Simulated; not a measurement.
# Cl2O2Am2, PBE: a self-consistent calculation at fixed positions

Program: an electronic-structure code (development build), plane waves with its own PAW datasets. The cell matches entry 4124687 of the Crystallography Open Database, at 1.046 times its volume per atom.

## Input

Lengths are in Å, energies in eV and positions fractional. Keys for the starting density, mixing and convergence are left out.

```yaml
crystal:
  lattice:
    - [4.059894, 0.0, 0.0]
    - [0.0, 4.059894, 0.0]
    - [0.0, 0.0, 6.88152]
  atoms:
    - { symbol: Cl, position: [0.0, 0.5, 0.635] }
    - { symbol: Cl, position: [0.5, 0.0, 0.365] }
    - { symbol: O, position: [0.0, 0.0, 0.0] }
    - { symbol: O, position: [0.5, 0.5, 0.0] }
    - { symbol: Am, position: [0.0, 0.5, 0.18] }
    - { symbol: Am, position: [0.5, 0.0, 0.82] }
kpoints:
  mp_grid: { grid: [5, 5, 3], shift: [0.0, 0.0, 0.5] }
magnetization:
  spin_polarized: false
scf:
  occupations: { method: gaussian, width: 0.0494 }
  lower_state_search: "off"
hamiltonian:
  pseudopotentials: { kind: paw }
  xc: pbe
basis:
  ecutwfc: 420
```

## Result

- Free energy: -34526.4713 eV per cell, -5754.4119 eV per atom (its zero depends on the PAW datasets)
- Energy extrapolated to zero smearing: -34526.4357 eV per cell
- Valence electrons: 60
- k-points at the start of the run: 12
- Spin: not polarised

Electrons near each atom are the smooth valence density's integral over a sphere (radii in Å: Cl 1.28, O 0.95, Am 1.40). The spheres may overlap, only waves up to 11 Å⁻¹ are summed, and the values aren't ionic charges.

| Atom | Electrons |
|---|---|
| Cl 1 | 6.22 |
| Cl 2 | 6.22 |
| O 3 | 5.65 |
| O 4 | 5.65 |
| Am 5 | 14.30 |
| Am 6 | 14.30 |

Long-wave Fourier components of the smooth valence density, as the integral over the cell of the density times exp(-iG·r), in electrons:

| h k l | d, Å | Re | Im |
|---|---|---|---|
| 0 0 1 | 6.881 | 15.7 | 0.00 |
| 0 1 1 | 3.497 | 0.00 | 11.7 |
| 0 1 -1 | 3.497 | 0.00 | -11.7 |
| 1 0 1 | 3.497 | 0.00 | -11.7 |
| 1 0 -1 | 3.497 | 0.00 | 11.7 |
| 0 0 2 | 3.441 | -3.82 | 0.00 |
| 1 1 0 | 2.871 | -14.2 | 0.00 |
| 1 -1 0 | 2.871 | -14.2 | 0.00 |
| 1 1 1 | 2.650 | 5.77 | 0.00 |
| 1 1 -1 | 2.650 | 5.77 | 0.00 |
| 1 -1 1 | 2.650 | 5.77 | 0.00 |
| 1 -1 -1 | 2.650 | 5.77 | 0.00 |
| 0 1 2 | 2.625 | 0.00 | 16.9 |
| 0 1 -2 | 2.625 | 0.00 | -16.9 |

This state isn't known to be the ground state.
